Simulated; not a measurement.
# Li4Si2Ba2, PBE: a self-consistent calculation at fixed positions

Program: an electronic-structure code (development build), plane waves with its own PAW datasets. The cell is a crystal's, with a point defect. It was generated, and needn't be a real material.

## Input

Lengths are in Å, energies in eV and positions fractional. Keys for the starting density, mixing and convergence are left out.

```yaml
crystal:
  lattice:
    - [4.593953, 0.024438, 0.018753]
    - [0.034801, 6.69209, 0.191096]
    - [0.024727, 0.176941, 6.135575]
  atoms:
    - { symbol: Li, position: [0.959359, 0.292317, 0.614909] }
    - { symbol: Li, position: [0.028534, 0.7577, 0.597586] }
    - { symbol: Si, position: [0.50449, 0.21137, 0.43485] }
    - { symbol: Li, position: [0.489981, 0.752268, 0.413213] }
    - { symbol: Li, position: [0.007718, 0.516971, 0.32743] }
    - { symbol: Si, position: [0.517931, 0.989426, 0.694128] }
    - { symbol: Ba, position: [0.978333, 0.96856, 0.112164] }
    - { symbol: Ba, position: [0.499481, 0.506047, 0.856381] }
kpoints:
  mp_grid: { grid: [4, 3, 3], shift: [0.0, 0.5, 0.0] }
magnetization:
  spin_polarized: false
scf:
  occupations: { method: fermi_dirac }
  lower_state_search: "off"
hamiltonian:
  pseudopotentials: { kind: paw }
  xc: pbe
basis:
  ecutwfc: 420
```

## Result

- Free energy: -13988.9446 eV per cell, -1748.6181 eV per atom (its zero depends on the PAW datasets)
- Energy extrapolated to zero smearing: -13988.8707 eV per cell
- Valence electrons: 40
- k-points at the start of the run: 19
- Spin: not polarised

Electrons near each atom are the smooth valence density's integral over a sphere (radii in Å: Li 1.40, Si 1.40, Ba 1.40). The spheres may overlap, only waves up to 11 Å⁻¹ are summed, and the values aren't ionic charges.

| Atom | Electrons |
|---|---|
| Li 1 | 2.79 |
| Li 2 | 2.78 |
| Si 3 | 3.36 |
| Li 4 | 2.82 |
| Li 5 | 2.67 |
| Si 6 | 3.42 |
| Ba 7 | 7.40 |
| Ba 8 | 7.41 |

Long-wave Fourier components of the smooth valence density, as the integral over the cell of the density times exp(-iG·r), in electrons:

| h k l | d, Å | Re | Im |
|---|---|---|---|
| 0 1 0 | 6.684 | 0.63 | 1.93 |
| 0 0 1 | 6.128 | -1.11 | 2.23 |
| 0 1 1 | 4.651 | 1.87 | -4.03 |
| 1 0 0 | 4.594 | -0.40 | 1.05 |
| 0 1 -1 | 4.393 | -0.04 | 5.23 |
| 1 1 0 | 3.804 | 5.64 | 1.60 |
| 1 -1 0 | 3.768 | 3.65 | 0.11 |
| 1 0 1 | 3.689 | 0.41 | -5.56 |
| 1 0 -1 | 3.662 | 0.51 | 6.30 |
| 0 2 0 | 3.342 | 4.34 | 1.53 |
| 1 1 1 | 3.290 | 7.50 | 2.41 |
| 1 -1 -1 | 3.248 | 8.30 | -0.67 |
| 1 1 -1 | 3.177 | 5.37 | -0.23 |
| 1 -1 1 | 3.173 | 7.74 | 0.14 |

This state isn't known to be the ground state.
